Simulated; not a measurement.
# BaAlPH, a composed functional: a self-consistent calculation at fixed positions

Program: an electronic-structure code (development build), plane waves with its own PAW datasets. The cell is a known structure type with other elements put in, at an estimated volume. It was generated, and needn't be a real material.

## Input

Lengths are in Å, energies in eV and positions fractional. Keys for the starting density, mixing and convergence are left out.

```yaml
crystal:
  lattice:
    - [2.198366, 3.807679, 0.0]
    - [-2.198366, 3.807679, 0.0]
    - [0.0, 0.0, 5.278356]
  atoms:
    - { symbol: Ba, position: [0.0, 0.0, 0.0] }
    - { symbol: Al, position: [0.66667, 0.66666, 0.5395] }
    - { symbol: P, position: [0.33333, 0.33334, 0.4551] }
    - { symbol: H, position: [0.66667, 0.66666, 0.8703] }
kpoints:
  mp_grid: { grid: [5, 5, 4], shift: [0.0, 0.0, 0.0] }
magnetization:
  spin_polarized: false
scf:
  occupations: { method: fermi_dirac }
  lower_state_search: "off"
hamiltonian:
  pseudopotentials: { kind: paw }
  xc: { exchange: r2scan, correlation: pbe }
basis:
  ecutwfc: 500
```

## Result

- Free energy: -7282.3650 eV per cell, -1820.5912 eV per atom (its zero depends on the PAW datasets)
- Energy extrapolated to zero smearing: -7282.3461 eV per cell
- Valence electrons: 19
- k-points at the start of the run: 17
- Spin: not polarised

Electrons near each atom are the smooth valence density's integral over a sphere (radii in Å: Ba 1.40, Al 1.40, P 1.39, H 0.66). The spheres may overlap, only waves up to 11 Å⁻¹ are summed, and the values aren't ionic charges.

| Atom | Electrons |
|---|---|
| Ba 1 | 7.36 |
| Al 2 | 2.04 |
| P 3 | 4.43 |
| H 4 | 0.70 |

Long-wave Fourier components of the smooth valence density, as its integral over the cell times exp(-iG·r), in electrons:

| h k l | d, Å | Re | Im |
|---|---|---|---|
| 0 0 1 | 5.278 | 2.02 | 0.01 |
| 1 1 0 | 3.808 | 2.55 | 0.76 |
| 0 1 0 | 3.808 | 2.55 | -0.76 |
| 1 0 0 | 3.808 | 2.55 | -0.76 |
| 0 1 1 | 3.088 | 3.43 | 1.57 |
| 0 1 -1 | 3.088 | 5.51 | 1.70 |
| 1 0 1 | 3.088 | 3.43 | 1.57 |
| 1 0 -1 | 3.088 | 5.51 | 1.70 |
| 1 1 1 | 3.088 | 5.51 | -1.70 |
| 1 1 -1 | 3.088 | 3.43 | -1.57 |
| 0 0 2 | 2.639 | 3.64 | 1.24 |
| 1 2 0 | 2.198 | 2.58 | 0.00 |
| 1 -1 0 | 2.198 | 2.58 | 0.00 |
| 2 1 0 | 2.198 | 2.58 | 0.00 |

This state isn't known to be the ground state.
